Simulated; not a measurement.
# SnS4Cu2Cd, a composed functional: a self-consistent calculation at fixed positions

Program: an electronic-structure code (development build), plane waves with its own PAW datasets. The cell is a known structure type with other elements put in, then strained and with its atoms displaced. It was generated, and needn't be a real material.

## Input

Lengths are in Å, energies in eV and positions fractional. Keys for the starting density, mixing and convergence are left out.

```yaml
crystal:
  lattice:
    - [0.029184, 5.657163, -0.026659]
    - [5.611863, 0.029184, 0.005939]
    - [2.814605, 2.869742, -5.633394]
  atoms:
    - { symbol: Sn, position: [0.523275, 0.485864, 0.998797] }
    - { symbol: S, position: [0.625264, 0.630262, 0.253861] }
    - { symbol: S, position: [0.373419, 0.890433, 0.768572] }
    - { symbol: S, position: [0.118983, 0.086061, 0.258818] }
    - { symbol: S, position: [0.88969, 0.361992, 0.741506] }
    - { symbol: Cu, position: [0.726716, 0.244681, 0.50663] }
    - { symbol: Cu, position: [0.278127, 0.731763, 0.495216] }
    - { symbol: Cd, position: [0.026887, 0.018844, 0.986961] }
kpoints:
  mp_grid: { grid: [4, 4, 3], shift: [0.5, 0.5, 0.0] }
magnetization:
  spin_polarized: false
scf:
  occupations: { method: cold, width: 0.0163 }
  lower_state_search: "off"
hamiltonian:
  pseudopotentials: { kind: paw }
  xc: { exchange: slater, correlation: pbe }
basis:
  ecutwfc: 420
```

## Result

- Free energy: -30346.1584 eV per cell, -3793.2698 eV per atom (its zero depends on the PAW datasets)
- Energy extrapolated to zero smearing: -30346.1584 eV per cell
- Valence electrons: 96
- k-points at the start of the run: 24
- Spin: not polarised

Electrons near each atom are the smooth valence density's integral over a sphere (radii in Å: Sn 1.40, S 1.32, Cu 1.40, Cd 1.40). The spheres may overlap, only waves up to 11 Å⁻¹ are summed, and the values aren't ionic charges.

| Atom | Electrons |
|---|---|
| Sn 1 | 12.20 |
| S 2 | 5.32 |
| S 3 | 5.38 |
| S 4 | 5.28 |
| S 5 | 5.34 |
| Cu 6 | 18.41 |
| Cu 7 | 18.44 |
| Cd 8 | 19.13 |

Long-wave Fourier components of the smooth valence density, as its integral over the cell times exp(-iG·r), in electrons:

| h k l | d, Å | Re | Im |
|---|---|---|---|
| 0 0 1 | 5.623 | -5.91 | 1.66 |
| 1 0 1 | 5.073 | 10.1 | -0.30 |
| 1 0 0 | 5.034 | 0.77 | -1.41 |
| 0 1 0 | 5.026 | 5.86 | -2.69 |
| 0 1 1 | 5.017 | 10.6 | -1.15 |
| 1 1 1 | 4.005 | -7.05 | -6.63 |
| 1 -1 0 | 3.963 | -6.44 | -0.65 |
| 1 1 2 | 3.270 | 53.0 | 10.9 |
| 1 1 0 | 3.254 | 52.3 | -14.3 |
| 1 -1 1 | 3.252 | 50.8 | -15.9 |
| 1 -1 -1 | 3.227 | 51.5 | 5.03 |
| 1 0 2 | 3.138 | 3.33 | 0.64 |
| 0 1 -1 | 3.120 | 4.68 | -2.93 |
| 0 1 2 | 3.114 | 0.90 | 0.17 |

This state isn't known to be the ground state.
